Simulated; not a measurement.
# CaSnSi2O6, a composed functional: a self-consistent calculation at fixed positions

Program: an electronic-structure code (development build), plane waves with its own PAW datasets. The cell is a known structure type with other elements put in, at an estimated volume. It was generated, and needn't be a real material.

## Input

Lengths are in Å, energies in eV and positions fractional. Keys for the starting density, mixing and convergence are left out.

```yaml
crystal:
  lattice:
    - [2.600356, 4.503948, 0.0]
    - [-2.600356, 4.503948, 0.0]
    - [-2.600356, 1.501312, 5.738127]
  atoms:
    - { symbol: Ca, position: [0.0, 0.0, 0.0] }
    - { symbol: Sn, position: [0.5, 0.0, 0.5] }
    - { symbol: Si, position: [0.2395, 0.521, 0.7185] }
    - { symbol: Si, position: [0.7605, 0.479, 0.2815] }
    - { symbol: O, position: [0.508, 0.219, 0.7251] }
    - { symbol: O, position: [0.273, 0.7829, 0.7251] }
    - { symbol: O, position: [0.9441, 0.5479, 0.7251] }
    - { symbol: O, position: [0.492, 0.781, 0.2749] }
    - { symbol: O, position: [0.727, 0.2171, 0.2749] }
    - { symbol: O, position: [0.0559, 0.4521, 0.2749] }
kpoints:
  mp_grid: { grid: [3, 3, 2], shift: [0, 0, 0] }
magnetization:
  spin_polarized: false
scf:
  occupations: { method: fermi_dirac }
hamiltonian:
  pseudopotentials: { kind: paw }
  xc: { preset: r2scan0, exx: 0.091 }
basis:
  ecutwfc: 500
```

## Result

The hybrid ran on the mesh above. Its free energy and density were then corrected to a 4×5×3 mesh, by adding the change that an r2SCAN run showed between the two meshes.

- Free energy: -12553.1286 eV per cell, -1255.3129 eV per atom (its zero depends on the PAW datasets)
- Valence electrons: 68
- k-points at the start of the run: 10
- Spin: not polarised

Electrons near each atom are the smooth valence density's integral over a sphere (radii in Å: Ca 1.40, Sn 1.40, Si 1.40, O 0.95). The spheres may overlap, only waves up to 11 Å⁻¹ are summed, and the values aren't ionic charges.

| Atom | Electrons |
|---|---|
| Ca 1 | 8.29 |
| Sn 2 | 12.43 |
| Si 3 | 8.52 |
| Si 4 | 8.52 |
| O 5 | 5.98 |
| O 6 | 5.98 |
| O 7 | 5.98 |
| O 8 | 5.98 |
| O 9 | 5.98 |
| O 10 | 5.98 |

Long-wave Fourier components of the smooth valence density, as its integral over the cell times exp(-iG·r), in electrons:

| h k l | d, Å | Re | Im |
|---|---|---|---|
| 0 0 1 | 5.738 | -9.88 | 0.00 |
| 0 1 1 | 4.357 | -5.24 | 0.00 |
| 1 0 0 | 4.357 | -5.24 | 0.00 |
| 1 1 0 | 4.357 | -5.24 | 0.00 |
| 1 1 1 | 3.991 | 7.50 | 0.00 |
| 0 1 0 | 3.991 | 7.50 | 0.00 |
| 1 0 -1 | 3.991 | 7.50 | 0.00 |
| 0 1 2 | 3.111 | 22.0 | 0.00 |
| 1 0 1 | 3.111 | 22.0 | 0.00 |
| 1 1 -1 | 3.111 | 22.0 | 0.00 |
| 0 0 2 | 2.869 | -14.0 | 0.00 |
| 0 1 -1 | 2.735 | 1.27 | 0.00 |
| 1 0 -2 | 2.735 | 1.27 | 0.00 |
| 1 1 2 | 2.735 | 1.27 | 0.00 |

This state isn't known to be the ground state.
